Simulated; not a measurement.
# Cs2Cu2Br6, a composed functional: a self-consistent calculation at fixed positions

Program: an electronic-structure code (development build), plane waves with its own PAW datasets. The cell is a known structure type with other elements put in, then strained and with its atoms displaced. It was generated, and needn't be a real material.

## Input

Lengths are in Å, energies in eV and positions fractional. Keys for the starting density, mixing and convergence are left out.

```yaml
crystal:
  lattice:
    - [7.431897, -0.019346, -0.010053]
    - [-3.732703, 6.485764, -0.013307]
    - [-0.008391, -0.017669, 6.222816]
  atoms:
    - { symbol: Cs, position: [0.332262, 0.671376, 0.76145] }
    - { symbol: Cs, position: [0.676947, 0.339782, 0.249416] }
    - { symbol: Cu, position: [0.001483, 0.006102, 0.002604] }
    - { symbol: Cu, position: [0.998032, 0.006536, 0.497349] }
    - { symbol: Br, position: [0.17378, 0.312416, 0.267659] }
    - { symbol: Br, position: [0.84092, 0.15118, 0.751662] }
    - { symbol: Br, position: [0.690843, 0.851358, 0.252357] }
    - { symbol: Br, position: [0.845936, 0.678245, 0.755609] }
    - { symbol: Br, position: [0.151214, 0.862161, 0.257077] }
    - { symbol: Br, position: [0.301553, 0.151408, 0.753483] }
kpoints:
  mp_grid: { grid: [3, 3, 3], shift: [0.0, 0.5, 0.5] }
magnetization:
  spin_polarized: false
scf:
  occupations: { method: fermi_dirac, width: 0.0165 }
  lower_state_search: "off"
hamiltonian:
  pseudopotentials: { kind: paw }
  xc: { exchange: { slater: 0.75, pbe: 0.25 }, correlation: pbe }
basis:
  ecutwfc: 420
```

## Result

- Free energy: -40223.3694 eV per cell, -4022.3369 eV per atom (its zero depends on the PAW datasets)
- Energy extrapolated to zero smearing: -40223.3638 eV per cell
- Valence electrons: 98
- k-points at the start of the run: 14
- Spin: not polarised

Electrons near each atom are the smooth valence density's integral over a sphere (radii in Å: Cs 1.40, Cu 1.40, Br 1.40). The spheres may overlap, only waves up to 11 Å⁻¹ are summed, and the values aren't ionic charges.

| Atom | Electrons |
|---|---|
| Cs 1 | 6.64 |
| Cs 2 | 6.65 |
| Cu 3 | 18.46 |
| Cu 4 | 18.52 |
| Br 5 | 6.07 |
| Br 6 | 6.05 |
| Br 7 | 6.05 |
| Br 8 | 6.02 |
| Br 9 | 6.07 |
| Br 10 | 6.06 |

Long-wave Fourier components of the smooth valence density, as its integral over the cell times exp(-iG·r), in electrons:

| h k l | d, Å | Re | Im |
|---|---|---|---|
| 0 1 0 | 6.476 | 37.7 | -1.66 |
| 1 -1 0 | 6.460 | 37.8 | 0.76 |
| 1 0 0 | 6.432 | 37.5 | -0.05 |
| 0 0 1 | 6.223 | -0.08 | -0.54 |
| 0 1 -1 | 4.500 | 2.53 | 1.53 |
| 1 0 -1 | 4.484 | -2.75 | 0.25 |
| 1 -1 1 | 4.483 | -2.75 | -2.16 |
| 1 -1 -1 | 4.481 | 1.98 | 1.08 |
| 0 1 1 | 4.474 | -2.79 | -0.21 |
| 1 0 1 | 4.461 | 1.85 | -0.29 |
| 1 -2 0 | 3.742 | 32.5 | 3.36 |
| 1 1 0 | 3.725 | 32.1 | -1.74 |
| 2 -1 0 | 3.716 | 32.3 | -1.16 |
| 0 2 0 | 3.238 | 18.6 | -2.24 |

This state isn't known to be the ground state.
